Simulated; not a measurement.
# TlBiS2, a composed functional: a self-consistent calculation at fixed positions

Program: an electronic-structure code (development build), plane waves with its own PAW datasets. The cell matches entry 2209681 of the Crystallography Open Database, at 1.026 times its volume per atom.

## Input

Lengths are in Å, energies in eV and positions fractional. Keys for the starting density, mixing and convergence are left out.

```yaml
crystal:
  lattice:
    - [2.069635, 3.584708, 0.0]
    - [-2.069635, 3.584708, 0.0]
    - [0.0, -2.389805, 7.353147]
  atoms:
    - { symbol: Tl, position: [0.5, 0.5, 0.5] }
    - { symbol: Bi, position: [0.0, 0.0, 0.0] }
    - { symbol: S, position: [0.2624, 0.2624, 0.7872] }
    - { symbol: S, position: [0.7376, 0.7376, 0.2128] }
kpoints:
  mp_grid: { grid: [3, 3, 2], shift: [0, 0, 0] }
magnetization:
  spin_polarized: false
scf:
  occupations: { method: fermi_dirac }
hamiltonian:
  pseudopotentials: { kind: paw }
  xc:
    exchange: pbe
    correlation: pbe
    exx: { coeff: 0.316, omega: 0.244 }
basis:
  ecutwfc: 420
```

## Result

The hybrid ran on the mesh above. Its free energy and density were then corrected to a 5×5×3 mesh, by adding the change that a PBE run showed between the two meshes.

- Free energy: -25656.7922 eV per cell, -6414.1980 eV per atom (its zero depends on the PAW datasets)
- Valence electrons: 40
- k-points at the start of the run: 8
- Spin: not polarised

Electrons near each atom are the smooth valence density's integral over a sphere (radii in Å: Tl 1.40, Bi 1.40, S 1.32). The spheres may overlap, only waves up to 11 Å⁻¹ are summed, and the values aren't ionic charges.

| Atom | Electrons |
|---|---|
| Tl 1 | 11.15 |
| Bi 2 | 12.55 |
| S 3 | 5.25 |
| S 4 | 5.25 |

Long-wave Fourier components of the smooth valence density, as its integral over the cell times exp(-iG·r), in electrons:

| h k l | d, Å | Re | Im |
|---|---|---|---|
| 0 0 1 | 7.353 | 4.11 | 0.00 |
| 0 0 2 | 3.677 | 11.4 | 0.00 |
| 0 1 0 | 3.538 | 0.47 | 0.00 |
| 1 0 0 | 3.538 | 0.47 | 0.00 |
| 1 1 -1 | 3.538 | 0.48 | 0.00 |
| 0 1 -1 | 3.409 | 10.3 | 0.00 |
| 1 0 -1 | 3.409 | 10.3 | 0.00 |
| 1 1 0 | 3.409 | 10.3 | 0.00 |
| 0 1 1 | 3.006 | 19.9 | 0.00 |
| 1 0 1 | 3.006 | 19.9 | 0.00 |
| 1 1 -2 | 3.006 | 19.9 | 0.00 |
| 0 1 -2 | 2.782 | -0.91 | 0.00 |
| 1 0 -2 | 2.782 | -0.91 | 0.00 |
| 1 1 1 | 2.782 | -0.91 | 0.00 |

This state isn't known to be the ground state.
